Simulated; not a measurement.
# Cd2Br6Cs2, PBE: a self-consistent calculation at fixed positions

Program: an electronic-structure code (development build), plane waves with its own PAW datasets. The cell matches entry 1534491 of the Crystallography Open Database, at 1.014 times its volume per atom.

## Input

Lengths are in Å, energies in eV and positions fractional. Keys for the starting density, mixing and convergence are left out.

```yaml
crystal:
  lattice:
    - [3.430276, 5.941409, 0.0]
    - [-3.430276, 5.941409, 0.0]
    - [0.0, 0.0, 5.896258]
  atoms:
    - { symbol: Cd, position: [0.0, 0.0, 0.0] }
    - { symbol: Cd, position: [0.0, 0.0, 0.5] }
    - { symbol: Br, position: [0.19, 0.62, 0.25] }
    - { symbol: Br, position: [0.38, 0.81, 0.75] }
    - { symbol: Br, position: [0.19, 0.19, 0.25] }
    - { symbol: Br, position: [0.81, 0.38, 0.75] }
    - { symbol: Br, position: [0.62, 0.19, 0.25] }
    - { symbol: Br, position: [0.81, 0.81, 0.75] }
    - { symbol: Cs, position: [0.6667, 0.6666, 0.25] }
    - { symbol: Cs, position: [0.3334, 0.3333, 0.75] }
kpoints:
  mp_grid: { grid: [3, 3, 3], shift: [0.0, 0.0, 0.0] }
magnetization:
  spin_polarized: false
scf:
  occupations: { method: fermi_dirac }
  lower_state_search: "off"
hamiltonian:
  pseudopotentials: { kind: paw }
  xc: pbe
basis:
  ecutwfc: 420
```

## Result

- Free energy: -44557.4897 eV per cell, -4455.7490 eV per atom (its zero depends on the PAW datasets)
- Energy extrapolated to zero smearing: -44557.4897 eV per cell
- Valence electrons: 100
- k-points at the start of the run: 8
- Spin: not polarised

Electrons near each atom are the smooth valence density's integral over a sphere (radii in Å: Cd 1.40, Br 1.40, Cs 1.40). The spheres may overlap, only waves up to 11 Å⁻¹ are summed, and the values aren't ionic charges.

| Atom | Electrons |
|---|---|
| Cd 1 | 18.79 |
| Cd 2 | 18.79 |
| Br 3 | 6.22 |
| Br 4 | 6.22 |
| Br 5 | 6.22 |
| Br 6 | 6.22 |
| Br 7 | 6.22 |
| Br 8 | 6.22 |
| Cs 9 | 6.75 |
| Cs 10 | 6.75 |

Long-wave Fourier components of the smooth valence density, as its integral over the cell times exp(-iG·r), in electrons:

| h k l | d, Å | Re | Im |
|---|---|---|---|
| 1 0 0 | 5.941 | 29.0 | 0.00 |
| 0 1 0 | 5.941 | 29.0 | 0.00 |
| 1 1 0 | 5.941 | 29.0 | 0.00 |
| 0 1 1 | 4.185 | -1.88 | 0.00 |
| 0 1 -1 | 4.185 | 1.88 | 0.00 |
| 1 0 1 | 4.185 | -1.88 | 0.00 |
| 1 0 -1 | 4.185 | 1.88 | 0.00 |
| 1 1 1 | 4.185 | 1.88 | 0.00 |
| 1 1 -1 | 4.185 | -1.88 | 0.00 |
| 1 -1 0 | 3.430 | 30.7 | 0.00 |
| 2 1 0 | 3.430 | 30.7 | 0.00 |
| 1 2 0 | 3.430 | 30.7 | 0.00 |
| 2 0 0 | 2.971 | 15.9 | 0.00 |
| 0 2 0 | 2.971 | 15.9 | 0.00 |

This state isn't known to be the ground state.
